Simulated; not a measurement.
# YPd2Si2, PBE: a self-consistent calculation at fixed positions

Program: an electronic-structure code (development build), plane waves with its own PAW datasets. The cell is strained, with displaced atoms. It was generated, and needn't be a real material.

## Input

Lengths are in Å, energies in eV and positions fractional. Keys for the starting density, mixing and convergence are left out.

```yaml
crystal:
  lattice:
    - [0.092676, 4.032936, -0.005132]
    - [4.210974, 0.092676, -0.053319]
    - [2.215433, 2.068929, -5.008923]
  atoms:
    - { symbol: "Y", position: [0.967966, 0.002678, 0.019207] }
    - { symbol: Pd, position: [0.760137, 0.23586, 0.513434] }
    - { symbol: Pd, position: [0.247748, 0.735758, 0.503074] }
    - { symbol: Si, position: [0.404991, 0.381247, 0.240055] }
    - { symbol: Si, position: [0.630499, 0.625439, 0.748848] }
kpoints:
  mp_grid: { grid: [5, 5, 4], shift: [0.5, 0.5, 0.0] }
magnetization:
  spin_polarized: false
scf:
  occupations: { method: fermi_dirac }
  lower_state_search: "off"
hamiltonian:
  pseudopotentials: { kind: paw }
  xc: pbe
basis:
  ecutwfc: 420
```

## Result

- Free energy: -19070.4946 eV per cell, -3814.0989 eV per atom (its zero depends on the PAW datasets)
- Energy extrapolated to zero smearing: -19070.4536 eV per cell
- Valence electrons: 55
- k-points at the start of the run: 51
- Spin: not polarised

Electrons near each atom are the smooth valence density's integral over a sphere (radii in Å: Y 1.40, Pd 1.40, Si 1.40). The spheres may overlap, only waves up to 11 Å⁻¹ are summed, and the values aren't ionic charges.

| Atom | Electrons |
|---|---|
| Y 1 | 8.85 |
| Pd 2 | 17.64 |
| Pd 3 | 17.65 |
| Si 4 | 3.69 |
| Si 5 | 3.82 |

Long-wave Fourier components of the smooth valence density, as its integral over the cell times exp(-iG·r), in electrons:

| h k l | d, Å | Re | Im |
|---|---|---|---|
| 0 0 1 | 4.979 | -22.2 | 0.61 |
| 0 1 1 | 3.911 | 4.89 | -0.95 |
| 0 1 0 | 3.840 | 3.99 | -0.07 |
| 1 0 1 | 3.738 | 2.21 | 0.88 |
| 1 0 0 | 3.733 | 4.76 | 1.60 |
| 1 1 1 | 2.978 | -15.9 | -0.18 |
| 1 -1 0 | 2.847 | -15.6 | 3.43 |
| 0 1 2 | 2.638 | 3.86 | -1.08 |
| 1 1 2 | 2.577 | 24.4 | -1.02 |
| 0 1 -1 | 2.574 | 4.41 | 0.30 |
| 1 0 2 | 2.564 | 7.18 | -0.47 |
| 1 0 -1 | 2.560 | 4.61 | 1.23 |
| 1 1 0 | 2.534 | 24.1 | 2.05 |
| 0 0 2 | 2.489 | 22.3 | -3.10 |

This state isn't known to be the ground state.
